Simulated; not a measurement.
# K12Mn4O4, PBE +U: a self-consistent calculation at fixed positions

Program: an electronic-structure code (development build), plane waves with its own PAW datasets. The cell is a known structure type with other elements put in, at an estimated volume. It was generated, and needn't be a real material.

## Input

Lengths are in Å, energies in eV and positions fractional. Keys for the starting density, mixing and convergence are left out.

```yaml
crystal:
  lattice:
    - [0.0, 7.3808868, 0.0]
    - [14.7617736, 0.0, 0.0]
    - [3.6904434, 3.6904434, -5.21931387]
  atoms:
    - { symbol: K, position: [0.25, 0.11389, 0.5] }
    - { symbol: K, position: [0.25, 0.61389, 0.5] }
    - { symbol: K, position: [0.75, 0.38611, 0.5] }
    - { symbol: K, position: [0.75, 0.88611, 0.5] }
    - { symbol: K, position: [0.26133, 0.130665, 0.97734] }
    - { symbol: K, position: [0.26133, 0.630665, 0.97734] }
    - { symbol: K, position: [0.23867, 0.369335, 0.02266] }
    - { symbol: K, position: [0.23867, 0.869335, 0.02266] }
    - { symbol: K, position: [0.73867, 0.369335, 0.02266] }
    - { symbol: K, position: [0.73867, 0.869335, 0.02266] }
    - { symbol: K, position: [0.76133, 0.130665, 0.97734] }
    - { symbol: K, position: [0.76133, 0.630665, 0.97734] }
    - { symbol: Mn, position: [0.25, 0.37505, 0.5] }
    - { symbol: Mn, position: [0.25, 0.87505, 0.5] }
    - { symbol: Mn, position: [0.75, 0.12495, 0.5] }
    - { symbol: Mn, position: [0.75, 0.62495, 0.5] }
    - { symbol: O, position: [0.0, 0.0, 0.0] }
    - { symbol: O, position: [0.0, 0.5, 0.0] }
    - { symbol: O, position: [0.5, 0.25, 0.0] }
    - { symbol: O, position: [0.5, 0.75, 0.0] }
kpoints:
  mp_grid: { grid: [3, 2, 4], shift: [0.0, 0.5, 0.0] }
magnetization:
  spin_polarized: true
scf:
  occupations: { method: fermi_dirac }
hamiltonian:
  pseudopotentials: { kind: paw }
  xc: pbe
  hubbard:
    projectors: all-electron-ortho-atomic
    sites: [{ species: Mn, l: d, u_eff: 2.02 }]
basis:
  ecutwfc: 420
```

## Result

- Free energy: -36307.6180 eV per cell, -1815.3809 eV per atom (its zero depends on the PAW datasets)
- Energy extrapolated to zero smearing: -36307.4355 eV per cell
- Valence electrons: 192
- k-points at the start of the run: 12
- Spin: collinear
- Total spin moment of the cell: about 18.2 μB

Electrons near each atom are the smooth valence density's integral over a sphere (radii in Å: K 1.40, Mn 1.40, O 0.95). The spheres may overlap, only waves up to 11 Å⁻¹ are summed, and the values aren't ionic charges. The spin moments are the program's own, from other spheres that don't overlap.

| Atom | Electrons | Spin moment, μB |
|---|---|---|
| K 1 | 7.90 | 0.00 |
| K 2 | 7.90 | 0.00 |
| K 3 | 7.90 | 0.00 |
| K 4 | 7.90 | 0.00 |
| K 5 | 7.90 | 0.00 |
| K 6 | 7.90 | 0.00 |
| K 7 | 7.90 | 0.00 |
| K 8 | 7.90 | 0.00 |
| K 9 | 7.90 | 0.00 |
| K 10 | 7.90 | 0.00 |
| K 11 | 7.90 | 0.00 |
| K 12 | 7.90 | 0.00 |
| Mn 13 | 13.80 | 4.43 |
| Mn 14 | 13.80 | 4.43 |
| Mn 15 | 13.80 | 4.43 |
| Mn 16 | 13.80 | 4.43 |
| O 17 | 5.53 | 0.00 |
| O 18 | 5.53 | 0.00 |
| O 19 | 5.53 | 0.00 |
| O 20 | 5.53 | 0.00 |

Long-wave Fourier components of the smooth valence density, as its integral over the cell times exp(-iG·r), in electrons:

| h k l | d, Å | Re | Im |
|---|---|---|---|
| 0 2 0 | 6.027 | -0.05 | 0.00 |
| 0 2 1 | 6.027 | 0.05 | 0.00 |
| 0 0 1 | 5.219 | -0.76 | 0.00 |
| 1 2 1 | 5.219 | -0.26 | 0.00 |
| 1 -2 0 | 5.219 | -0.24 | 0.00 |
| 1 2 0 | 3.691 | 43.8 | 0.00 |
| 1 2 2 | 3.691 | 43.7 | 0.00 |
| 1 -2 1 | 3.691 | 43.7 | 0.00 |
| 1 -2 -1 | 3.691 | 43.7 | 0.00 |
| 0 4 1 | 3.690 | 42.3 | 0.00 |
| 2 0 1 | 3.690 | 43.2 | 0.00 |
| 0 2 2 | 3.147 | 12.0 | 0.00 |
| 0 2 -1 | 3.147 | -12.0 | 0.00 |
| 1 4 1 | 3.147 | 5.79 | 0.00 |

This state isn't known to be the ground state.
